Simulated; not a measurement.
# Ge4In2Os4, r2SCAN: a self-consistent calculation at fixed positions

Program: an electronic-structure code (development build), plane waves with its own PAW datasets. The cell is a known structure type with other elements put in, at an estimated volume. It was generated, and needn't be a real material.

## Input

Lengths are in Å, energies in eV and positions fractional. Keys for the starting density, mixing and convergence are left out.

```yaml
crystal:
  lattice:
    - [6.704989, 0.0, 0.0]
    - [0.0, 6.704989, 0.0]
    - [0.0, 0.0, 3.938388]
  atoms:
    - { symbol: Ge, position: [0.12245, 0.62245, 0.5] }
    - { symbol: Ge, position: [0.37755, 0.12245, 0.5] }
    - { symbol: Ge, position: [0.87755, 0.37755, 0.5] }
    - { symbol: Ge, position: [0.62245, 0.87755, 0.5] }
    - { symbol: In, position: [0.0, 0.0, 0.5] }
    - { symbol: In, position: [0.5, 0.5, 0.5] }
    - { symbol: Os, position: [0.17746, 0.32254, 0.0] }
    - { symbol: Os, position: [0.67746, 0.17746, 0.0] }
    - { symbol: Os, position: [0.82254, 0.67746, 0.0] }
    - { symbol: Os, position: [0.32254, 0.82254, 0.0] }
kpoints:
  mp_grid: { grid: [3, 3, 5], shift: [0.0, 0.0, 0.0] }
magnetization:
  spin_polarized: false
scf:
  occupations: { method: fermi_dirac }
  lower_state_search: "off"
hamiltonian:
  pseudopotentials: { kind: paw }
  xc: r2scan
basis:
  ecutwfc: 500
```

## Result

- Free energy: -74014.3294 eV per cell, -7401.4329 eV per atom (its zero depends on the PAW datasets)
- Energy extrapolated to zero smearing: -74014.1314 eV per cell
- Valence electrons: 146
- k-points at the start of the run: 9
- Spin: not polarised

Electrons near each atom are the smooth valence density's integral over a sphere (radii in Å: Ge 1.40, In 1.40, Os 1.40). The spheres may overlap, only waves up to 11 Å⁻¹ are summed, and the values aren't ionic charges.

| Atom | Electrons |
|---|---|
| Ge 1 | 13.27 |
| Ge 2 | 13.27 |
| Ge 3 | 13.27 |
| Ge 4 | 13.27 |
| In 5 | 11.59 |
| In 6 | 11.59 |
| Os 7 | 14.56 |
| Os 8 | 14.56 |
| Os 9 | 14.56 |
| Os 10 | 14.56 |

Long-wave Fourier components of the smooth valence density, as its integral over the cell times exp(-iG·r), in electrons:

| h k l | d, Å | Re | Im |
|---|---|---|---|
| 1 1 0 | 4.741 | -13.8 | 0.00 |
| 1 -1 0 | 4.741 | -13.8 | 0.00 |
| 0 0 1 | 3.938 | -16.8 | 0.00 |
| 0 2 0 | 3.353 | -7.08 | 0.00 |
| 2 0 0 | 3.353 | -7.08 | 0.00 |
| 1 1 1 | 3.030 | -2.19 | 0.00 |
| 1 1 -1 | 3.030 | -2.19 | 0.00 |
| 1 -1 1 | 3.030 | -2.19 | 0.00 |
| 1 -1 -1 | 3.030 | -2.19 | 0.00 |
| 1 2 0 | 2.999 | -0.92 | 0.00 |
| 1 -2 0 | 2.999 | 0.92 | 0.00 |
| 2 1 0 | 2.999 | 0.92 | 0.00 |
| 2 -1 0 | 2.999 | -0.92 | 0.00 |
| 0 2 1 | 2.553 | -32.4 | 0.00 |

This state isn't known to be the ground state.
